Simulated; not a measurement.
# O4Au2K2Na3, PBE: a self-consistent calculation at fixed positions

Program: an electronic-structure code (development build), plane waves with its own PAW datasets. The cell is a crystal's, with a point defect. It was generated, and needn't be a real material.

## Input

Lengths are in Å, energies in eV and positions fractional. Keys for the starting density, mixing and convergence are left out.

```yaml
crystal:
  lattice:
    - [10.310779, 0.091449, 0.016908]
    - [0.048792, 5.433412, 0.052424]
    - [0.006594, 0.038321, 3.972649]
  atoms:
    - { symbol: O, position: [0.153201, 0.751604, 0.963023] }
    - { symbol: O, position: [0.892061, 0.240357, 0.045373] }
    - { symbol: O, position: [0.645881, 0.757853, 0.487834] }
    - { symbol: O, position: [0.379155, 0.270591, 0.447187] }
    - { symbol: Au, position: [0.979002, 0.989472, 0.039772] }
    - { symbol: Au, position: [0.500915, 0.499119, 0.479721] }
    - { symbol: K, position: [0.992351, 0.432414, 0.488115] }
    - { symbol: K, position: [0.49632, 0.003856, 0.95826] }
    - { symbol: Na, position: [0.283141, 0.384789, 0.007732] }
    - { symbol: Na, position: [0.76259, 0.582189, 0.013037] }
    - { symbol: Na, position: [0.737712, 0.116972, 0.556913] }
kpoints:
  mp_grid: { grid: [2, 4, 5], shift: [0.0, 0.0, 0.0] }
magnetization:
  spin_polarized: true
scf:
  occupations: { method: fermi_dirac }
hamiltonian:
  pseudopotentials: { kind: paw }
  xc: pbe
total_charge: -1
basis:
  ecutwfc: 420
```

## Result

- Free energy: -36093.5986 eV per cell, -3281.2362 eV per atom (its zero depends on the PAW datasets)
- Energy extrapolated to zero smearing: -36093.5888 eV per cell
- Valence electrons: 108
- k-points at the start of the run: 22
- Spin: collinear, with every site's spin moment under 0.01 μB

Electrons near each atom are the smooth valence density's integral over a sphere (radii in Å: O 0.95, Au 1.40, K 1.40, Na 1.40). The spheres may overlap, only waves up to 11 Å⁻¹ are summed, and the values aren't ionic charges.

| Atom | Electrons |
|---|---|
| O 1 | 5.46 |
| O 2 | 6.07 |
| O 3 | 5.60 |
| O 4 | 5.78 |
| Au 5 | 18.85 |
| Au 6 | 18.40 |
| K 7 | 7.98 |
| K 8 | 7.90 |
| Na 9 | 8.47 |
| Na 10 | 8.37 |
| Na 11 | 8.37 |

Long-wave Fourier components of the smooth valence density, as its integral over the cell times exp(-iG·r), in electrons:

| h k l | d, Å | Re | Im |
|---|---|---|---|
| 1 0 0 | 10.309 | -1.79 | 10.8 |
| 0 1 0 | 5.432 | -6.38 | -8.39 |
| 2 0 0 | 5.155 | 20.8 | 8.40 |
| 1 1 0 | 4.841 | 14.9 | 6.85 |
| 1 -1 0 | 4.771 | 22.3 | 7.13 |
| 0 0 1 | 3.972 | 7.07 | -4.95 |
| 2 1 0 | 3.773 | 26.5 | -1.80 |
| 1 0 1 | 3.710 | 27.1 | -9.81 |
| 2 -1 0 | 3.706 | -14.8 | -0.36 |
| 1 0 -1 | 3.703 | 28.4 | -4.29 |
| 3 0 0 | 3.437 | 3.72 | -0.78 |
| 0 1 1 | 3.236 | 17.2 | 8.76 |
| 0 1 -1 | 3.177 | 20.5 | 2.94 |
| 2 0 1 | 3.151 | -2.25 | 2.51 |

This state isn't known to be the ground state.
